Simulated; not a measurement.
# LuS2Rb, PBE: a self-consistent calculation at fixed positions

Program: an electronic-structure code (development build), plane waves with its own PAW datasets. The cell is a crystal's, with a point defect. It was generated, and needn't be a real material.

## Input

Lengths are in Å, energies in eV and positions fractional. Keys for the starting density, mixing and convergence are left out.

```yaml
crystal:
  lattice:
    - [2.100569, 3.462594, -0.035403]
    - [-1.98977, 3.398624, 0.024577]
    - [-2.138103, 1.099939, 7.542546]
  atoms:
    - { symbol: Lu, position: [0.537651, 0.988695, 0.496892] }
    - { symbol: S, position: [0.254251, 0.428846, 0.664406] }
    - { symbol: S, position: [0.822012, 0.469351, 0.340515] }
    - { symbol: Rb, position: [0.074031, 0.028796, 0.020936] }
kpoints:
  mp_grid: { grid: [5, 6, 3], shift: [0.0, 0.5, 0.5] }
magnetization:
  spin_polarized: false
scf:
  occupations: { method: fermi_dirac }
  lower_state_search: "off"
hamiltonian:
  pseudopotentials: { kind: paw }
  xc: pbe
basis:
  ecutwfc: 420
```

## Result

- Free energy: -19809.9017 eV per cell, -4952.4754 eV per atom (its zero depends on the PAW datasets)
- Energy extrapolated to zero smearing: -19809.9017 eV per cell
- Valence electrons: 46
- k-points at the start of the run: 45
- Spin: not polarised

Electrons near each atom are the smooth valence density's integral over a sphere (radii in Å: Lu 1.40, S 1.32, Rb 1.40). The spheres may overlap, only waves up to 11 Å⁻¹ are summed, and the values aren't ionic charges.

| Atom | Electrons |
|---|---|
| Lu 1 | 23.07 |
| S 2 | 5.51 |
| S 3 | 5.51 |
| Rb 4 | 7.48 |

Long-wave Fourier components of the smooth valence density, as the integral over the cell of the density times exp(-iG·r), in electrons:

| h k l | d, Å | Re | Im |
|---|---|---|---|
| 0 0 1 | 7.512 | -21.2 | -1.35 |
| 0 0 2 | 3.756 | 20.9 | -0.52 |
| 1 0 0 | 3.503 | -12.3 | 1.80 |
| 0 1 1 | 3.435 | -9.64 | -1.88 |
| 1 0 -1 | 3.422 | 16.3 | -4.84 |
| 1 1 0 | 3.392 | -16.4 | -0.06 |
| 0 1 0 | 3.289 | 16.7 | -1.55 |
| 1 1 1 | 3.279 | 17.2 | -6.17 |
| 0 1 2 | 2.982 | 22.4 | 0.60 |
| 1 0 1 | 2.974 | 23.9 | -6.98 |
| 1 1 -1 | 2.933 | 25.4 | -4.65 |
| 1 0 -2 | 2.832 | -8.52 | 2.95 |
| 1 1 2 | 2.726 | -9.47 | -0.59 |
| 0 1 -1 | 2.715 | -10.9 | -0.41 |

This state isn't known to be the ground state.
